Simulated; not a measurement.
# Ti2Pr2Sn2, PBE: a self-consistent calculation at fixed positions

Program: an electronic-structure code (development build), plane waves with its own PAW datasets. The cell is a known structure type with other elements put in, then strained and with its atoms displaced. It was generated, and needn't be a real material.

## Input

Lengths are in Å, energies in eV and positions fractional. Keys for the starting density, mixing and convergence are left out.

```yaml
crystal:
  lattice:
    - [4.209748, 0.040934, 0.058272]
    - [0.040934, 4.248369, -0.025474]
    - [0.110035, -0.048102, 7.899389]
  atoms:
    - { symbol: Ti, position: [0.819502, 0.247387, 0.021809], spin: 1.0 }
    - { symbol: Ti, position: [0.250031, 0.773824, 0.989368], spin: 1.0 }
    - { symbol: Pr, position: [0.253584, 0.234312, 0.63874], spin: 2.0 }
    - { symbol: Pr, position: [0.773923, 0.64782, 0.34237], spin: 2.0 }
    - { symbol: Sn, position: [0.272106, 0.291558, 0.230501] }
    - { symbol: Sn, position: [0.794381, 0.852223, 0.727513] }
kpoints:
  mp_grid: { grid: [4, 4, 3], shift: [0.5, 0.0, 0.0] }
magnetization:
  spin_polarized: true
scf:
  occupations: { method: cold, width: 0.2099 }
hamiltonian:
  pseudopotentials: { kind: paw }
  xc: pbe
basis:
  ecutwfc: 420
```

## Result

- Free energy: -30916.1503 eV per cell, -5152.6917 eV per atom (its zero depends on the PAW datasets)
- Energy extrapolated to zero smearing: -30916.1363 eV per cell
- Valence electrons: 78
- k-points at the start of the run: 24
- Spin: collinear
- Total spin moment of the cell: about 6.2 μB

Electrons near each atom are the smooth valence density's integral over a sphere (radii in Å: Ti 1.40, Pr 1.40, Sn 1.40). The spheres may overlap, only waves up to 11 Å⁻¹ are summed, and the values aren't ionic charges. The spin moments are the program's own, from other spheres that don't overlap.

| Atom | Electrons | Spin moment, μB |
|---|---|---|
| Ti 1 | 10.93 | 0.43 |
| Ti 2 | 10.80 | 0.45 |
| Pr 3 | 10.62 | 2.04 |
| Pr 4 | 10.65 | 2.06 |
| Sn 5 | 12.78 | -0.01 |
| Sn 6 | 12.63 | -0.02 |

Long-wave Fourier components of the smooth valence density, as its integral over the cell times exp(-iG·r), in electrons:

| h k l | d, Å | Re | Im |
|---|---|---|---|
| 0 0 1 | 7.897 | 8.23 | -1.61 |
| 0 1 0 | 4.247 | 0.96 | -3.46 |
| 1 0 0 | 4.208 | 6.41 | -1.23 |
| 0 0 2 | 3.948 | -6.77 | -7.05 |
| 0 1 -1 | 3.760 | 10.5 | -13.5 |
| 1 0 1 | 3.757 | -2.82 | -0.15 |
| 0 1 1 | 3.721 | -5.99 | 11.8 |
| 1 0 -1 | 3.671 | 7.94 | -4.96 |
| 1 1 0 | 3.019 | -9.30 | 2.61 |
| 1 -1 0 | 2.961 | 11.4 | 1.38 |
| 1 0 2 | 2.920 | -5.57 | -2.11 |
| 0 1 -2 | 2.910 | 11.9 | 4.94 |
| 0 1 2 | 2.874 | -12.0 | -3.44 |
| 1 0 -2 | 2.840 | 8.37 | -1.33 |

This state isn't known to be the ground state. An open f shell has many self-consistent states, and a run often ends in a higher one.
